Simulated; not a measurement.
# Ba2Hg, PBE: a self-consistent calculation at fixed positions

Program: an electronic-structure code (development build), plane waves with its own PAW datasets. The cell is strained, with displaced atoms. It was generated, and needn't be a real material.

## Input

Lengths are in Å, energies in eV and positions fractional. Keys for the starting density, mixing and convergence are left out.

```yaml
crystal:
  lattice:
    - [0.05805, 4.235181, 0.086335]
    - [4.400421, 0.05805, 0.001655]
    - [2.226243, 1.990494, -7.830214]
  atoms:
    - { symbol: Ba, position: [0.36746, 0.377213, 0.259946] }
    - { symbol: Ba, position: [0.620566, 0.631392, 0.750409] }
    - { symbol: Hg, position: [0.995663, 1.5e-05, 0.008158] }
kpoints:
  mp_grid: { grid: [4, 4, 3], shift: [0.5, 0.5, 0.0] }
magnetization:
  spin_polarized: false
scf:
  occupations: { method: fermi_dirac, width: 0.0988 }
  lower_state_search: "off"
hamiltonian:
  pseudopotentials: { kind: paw }
  xc: pbe
basis:
  ecutwfc: 420
```

## Result

- Free energy: -25713.7426 eV per cell, -8571.2475 eV per atom (its zero depends on the PAW datasets)
- Energy extrapolated to zero smearing: -25713.7038 eV per cell
- Valence electrons: 40
- k-points at the start of the run: 24
- Spin: not polarised

Electrons near each atom are the smooth valence density's integral over a sphere (radii in Å: Ba 1.40, Hg 1.40). The spheres may overlap, only waves up to 11 Å⁻¹ are summed, and the values aren't ionic charges.

| Atom | Electrons |
|---|---|
| Ba 1 | 7.33 |
| Ba 2 | 7.33 |
| Hg 3 | 18.56 |

Long-wave Fourier components of the smooth valence density, as its integral over the cell times exp(-iG·r), in electrons:

| h k l | d, Å | Re | Im |
|---|---|---|---|
| 0 0 1 | 7.869 | 18.1 | -0.94 |
| 0 1 1 | 4.237 | 8.07 | -0.35 |
| 0 1 0 | 4.237 | 8.05 | 0.20 |
| 1 0 0 | 4.128 | 8.05 | 0.14 |
| 1 0 1 | 4.046 | 8.11 | -0.40 |
| 0 0 2 | 3.935 | 4.98 | -0.89 |
| 0 1 2 | 3.371 | 19.6 | -1.95 |
| 0 1 -1 | 3.371 | 19.6 | 0.73 |
| 1 0 -1 | 3.360 | 19.5 | 1.48 |
| 1 0 2 | 3.231 | 18.9 | -1.15 |
| 1 1 1 | 3.091 | 20.0 | -0.47 |
| 1 -1 0 | 3.010 | 19.4 | 0.78 |
| 1 1 0 | 2.907 | 11.8 | 0.33 |
| 1 1 2 | 2.849 | 11.5 | -0.88 |

This state isn't known to be the ground state.
